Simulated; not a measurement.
# Se4HgIn2, PBE: a self-consistent calculation at fixed positions

Program: an electronic-structure code (development build), plane waves with its own PAW datasets. The cell matches entry 1537377 of the Crystallography Open Database, at 1.048 times its volume per atom.

## Input

Lengths are in Å, energies in eV and positions fractional. Keys for the starting density, mixing and convergence are left out.

```yaml
crystal:
  lattice:
    - [0.0, 5.853878, 0.0]
    - [5.853878, 0.0, 0.0]
    - [2.926939, 2.926939, -5.991998]
  atoms:
    - { symbol: Se, position: [0.367, 0.407, 0.726] }
    - { symbol: Se, position: [0.593, 0.093, 0.274] }
    - { symbol: Se, position: [0.907, 0.867, 0.726] }
    - { symbol: Se, position: [0.133, 0.633, 0.274] }
    - { symbol: Hg, position: [0.0, 0.0, 0.0] }
    - { symbol: In, position: [0.75, 0.25, 0.5] }
    - { symbol: In, position: [0.5, 0.5, 0.0] }
kpoints:
  mp_grid: { grid: [4, 4, 3], shift: [0.5, 0.5, 0.5] }
magnetization:
  spin_polarized: false
scf:
  occupations: { method: fermi_dirac }
  lower_state_search: "off"
hamiltonian:
  pseudopotentials: { kind: paw }
  xc: pbe
basis:
  ecutwfc: 420
```

## Result

- Free energy: -46888.6417 eV per cell, -6698.3774 eV per atom (its zero depends on the PAW datasets)
- Energy extrapolated to zero smearing: -46888.6415 eV per cell
- Valence electrons: 110
- k-points at the start of the run: 24
- Spin: not polarised

Electrons near each atom are the smooth valence density's integral over a sphere (radii in Å: Se 1.40, Hg 1.40, In 1.40). The spheres may overlap, only waves up to 11 Å⁻¹ are summed, and the values aren't ionic charges.

| Atom | Electrons |
|---|---|
| Se 1 | 15.01 |
| Se 2 | 15.01 |
| Se 3 | 15.01 |
| Se 4 | 15.01 |
| Hg 5 | 18.63 |
| In 6 | 11.51 |
| In 7 | 11.45 |

Long-wave Fourier components of the smooth valence density, as its integral over the cell times exp(-iG·r), in electrons:

| h k l | d, Å | Re | Im |
|---|---|---|---|
| 0 0 1 | 5.992 | 8.85 | 0.00 |
| 0 1 0 | 5.260 | 6.39 | -5.15 |
| 0 1 1 | 5.260 | 6.39 | 5.15 |
| 1 0 0 | 5.260 | 6.39 | 5.15 |
| 1 0 1 | 5.260 | 6.39 | -5.15 |
| 1 1 1 | 4.139 | 14.5 | 0.00 |
| 1 -1 0 | 4.139 | 14.5 | 0.00 |
| 1 1 0 | 3.406 | 30.5 | 45.8 |
| 1 1 2 | 3.406 | 30.5 | -45.8 |
| 1 -1 1 | 3.406 | 30.5 | 45.8 |
| 1 -1 -1 | 3.406 | 30.5 | -45.8 |
| 0 1 2 | 3.300 | 5.35 | -11.0 |
| 0 1 -1 | 3.300 | 5.35 | 11.0 |
| 1 0 2 | 3.300 | 5.35 | 11.0 |

This state isn't known to be the ground state.
